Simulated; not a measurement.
# Te2Li5La2Ge4Si2, PBE: a self-consistent calculation at fixed positions

Program: an electronic-structure code (development build), plane waves with its own PAW datasets. The cell is a stack of two films. It was generated, and needn't be a real material.

## Input

Lengths are in Å, energies in eV and positions fractional. Keys for the starting density, mixing and convergence are left out.

```yaml
crystal:
  lattice:
    - [4.410872, 0.010638, 0.044141]
    - [-0.01091, -4.581125, -0.00652]
    - [0.173591, 0.025, 17.918167]
  atoms:
    - { symbol: Te, position: [0.357538, 0.746661, 0.053908] }
    - { symbol: Te, position: [0.86589, 0.233741, 0.254533] }
    - { symbol: Li, position: [0.391256, 0.266687, 0.156659] }
    - { symbol: Li, position: [0.864434, 0.75882, 0.366599] }
    - { symbol: Li, position: [0.835316, 0.759621, 0.156873] }
    - { symbol: Li, position: [0.353947, 0.229717, 0.358178] }
    - { symbol: La, position: [0.900235, 0.786575, 0.675165] }
    - { symbol: La, position: [0.369115, 0.799093, 0.488107] }
    - { symbol: Ge, position: [0.972096, 0.308646, 0.807401] }
    - { symbol: Ge, position: [0.901406, 0.296615, 0.925461] }
    - { symbol: Ge, position: [0.412339, 0.777221, 0.926742] }
    - { symbol: Ge, position: [0.410237, 0.806229, 0.798026] }
    - { symbol: Si, position: [0.885009, 0.266189, 0.532959] }
    - { symbol: Si, position: [0.432563, 0.326697, 0.617789] }
    - { symbol: Li, position: [0.903925, 0.808284, 0.880323] }
kpoints:
  mp_grid: { grid: [4, 4, 1], shift: [0.5, 0.0, 0.0] }
magnetization:
  spin_polarized: false
scf:
  occupations: { method: fermi_dirac }
  lower_state_search: "off"
hamiltonian:
  pseudopotentials: { kind: paw }
  xc: pbe
basis:
  ecutwfc: 420
```

## Result

- Free energy: -45936.8182 eV per cell, -3062.4545 eV per atom (its zero depends on the PAW datasets)
- Energy extrapolated to zero smearing: -45936.6601 eV per cell
- Valence electrons: 133
- k-points at the start of the run: 8
- Spin: not polarised

Electrons near each atom are the smooth valence density's integral over a sphere (radii in Å: Te 1.40, Li 1.40, La 1.40, Ge 1.40, Si 1.40). The spheres may overlap, only waves up to 11 Å⁻¹ are summed, and the values aren't ionic charges.

| Atom | Electrons |
|---|---|
| Te 1 | 14.27 |
| Te 2 | 14.18 |
| Li 3 | 2.57 |
| Li 4 | 2.50 |
| Li 5 | 2.58 |
| Li 6 | 2.53 |
| La 7 | 8.19 |
| La 8 | 8.21 |
| Ge 9 | 13.06 |
| Ge 10 | 13.05 |
| Ge 11 | 13.20 |
| Ge 12 | 12.86 |
| Si 13 | 3.10 |
| Si 14 | 3.10 |
| Li 15 | 3.46 |

Long-wave Fourier components of the smooth valence density, as its integral over the cell times exp(-iG·r), in electrons:

| h k l | d, Å | Re | Im |
|---|---|---|---|
| 0 0 1 | 17.916 | 27.6 | 22.3 |
| 0 0 2 | 8.958 | -3.74 | 21.0 |
| 0 0 3 | 5.972 | -10.8 | 12.5 |
| 0 1 0 | 4.581 | 2.89 | 11.0 |
| 0 0 4 | 4.479 | 8.18 | -5.46 |
| 0 1 -1 | 4.441 | 10.3 | 8.73 |
| 0 1 1 | 4.435 | -16.6 | 6.41 |
| 1 0 0 | 4.410 | 3.78 | -2.32 |
| 1 0 1 | 4.302 | 1.73 | -4.87 |
| 1 0 -1 | 4.263 | -9.33 | -7.41 |
| 0 1 -2 | 4.083 | -9.64 | 20.8 |
| 0 1 2 | 4.074 | 6.54 | 21.0 |
| 1 0 2 | 3.988 | -21.6 | -11.0 |
| 1 0 -2 | 3.926 | -16.7 | -22.7 |

This state isn't known to be the ground state.
